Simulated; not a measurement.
# BaTiO3, PBE0: a self-consistent calculation at fixed positions

Program: an electronic-structure code (development build), plane waves with its own PAW datasets. The cell matches entry 9014230 of the Crystallography Open Database, at 0.983 times its volume per atom.

## Input

Lengths are in Å, energies in eV and positions fractional. Keys for the starting density, mixing and convergence are left out.

```yaml
crystal:
  lattice:
    - [3.98044016, 0.0, 0.0]
    - [0.01111533, 3.98042027, 0.0]
    - [0.01111533, 0.0110855, 3.98041033]
  atoms:
    - { symbol: Ba, position: [0.0, 0.0, 0.0] }
    - { symbol: Ti, position: [0.488, 0.488, 0.488], spin: 1.0 }
    - { symbol: O, position: [0.5116, 0.5116, 0.0195] }
    - { symbol: O, position: [0.0195, 0.5116, 0.5116] }
    - { symbol: O, position: [0.5116, 0.0195, 0.5116] }
kpoints:
  mp_grid: { grid: [3, 3, 3], shift: [0, 0, 0] }
magnetization:
  spin_polarized: true
scf:
  occupations: { method: fermi_dirac, width: 0.0123 }
hamiltonian:
  pseudopotentials: { kind: paw }
  xc: pbe0
basis:
  ecutwfc: 420
```

## Result

The hybrid ran on the mesh above. Its free energy and density were then corrected to a 5×5×5 mesh, by adding the change that a PBE run showed between the two meshes.

- Free energy: -10162.9885 eV per cell, -2032.5977 eV per atom (its zero depends on the PAW datasets)
- Valence electrons: 40
- k-points at the start of the run: 6
- Spin: collinear, with every site's spin moment under 0.01 μB

Electrons near each atom are the smooth valence density's integral over a sphere (radii in Å: Ba 1.40, Ti 1.40, O 0.95). The spheres may overlap, only waves up to 11 Å⁻¹ are summed, and the values aren't ionic charges.

| Atom | Electrons |
|---|---|
| Ba 1 | 7.44 |
| Ti 2 | 11.93 |
| O 3 | 5.77 |
| O 4 | 5.77 |
| O 5 | 5.77 |

Long-wave Fourier components of the smooth valence density, as its integral over the cell times exp(-iG·r), in electrons:

| h k l | d, Å | Re | Im |
|---|---|---|---|
| 0 0 1 | 3.980 | -8.48 | -0.55 |
| 1 0 0 | 3.980 | -8.48 | -0.55 |
| 0 1 0 | 3.980 | -8.48 | -0.55 |
| 1 1 0 | 2.818 | 5.45 | 2.13 |
| 0 1 1 | 2.818 | 5.45 | 2.13 |
| 1 0 1 | 2.818 | 5.45 | 2.13 |
| 1 0 -1 | 2.811 | 5.39 | 0.00 |
| 0 1 -1 | 2.811 | 5.39 | 0.00 |
| 1 -1 0 | 2.811 | 5.39 | 0.00 |
| 1 1 1 | 2.304 | 6.86 | -4.22 |
| 1 1 -1 | 2.296 | 7.04 | -1.42 |
| 1 -1 1 | 2.296 | 7.04 | -1.42 |
| 1 -1 -1 | 2.296 | 7.04 | 1.42 |
| 0 0 2 | 1.990 | 14.5 | -0.94 |

This state isn't known to be the ground state. A hybrid can settle in a wrong state on a partly filled d or f shell, so these values are doubtful.
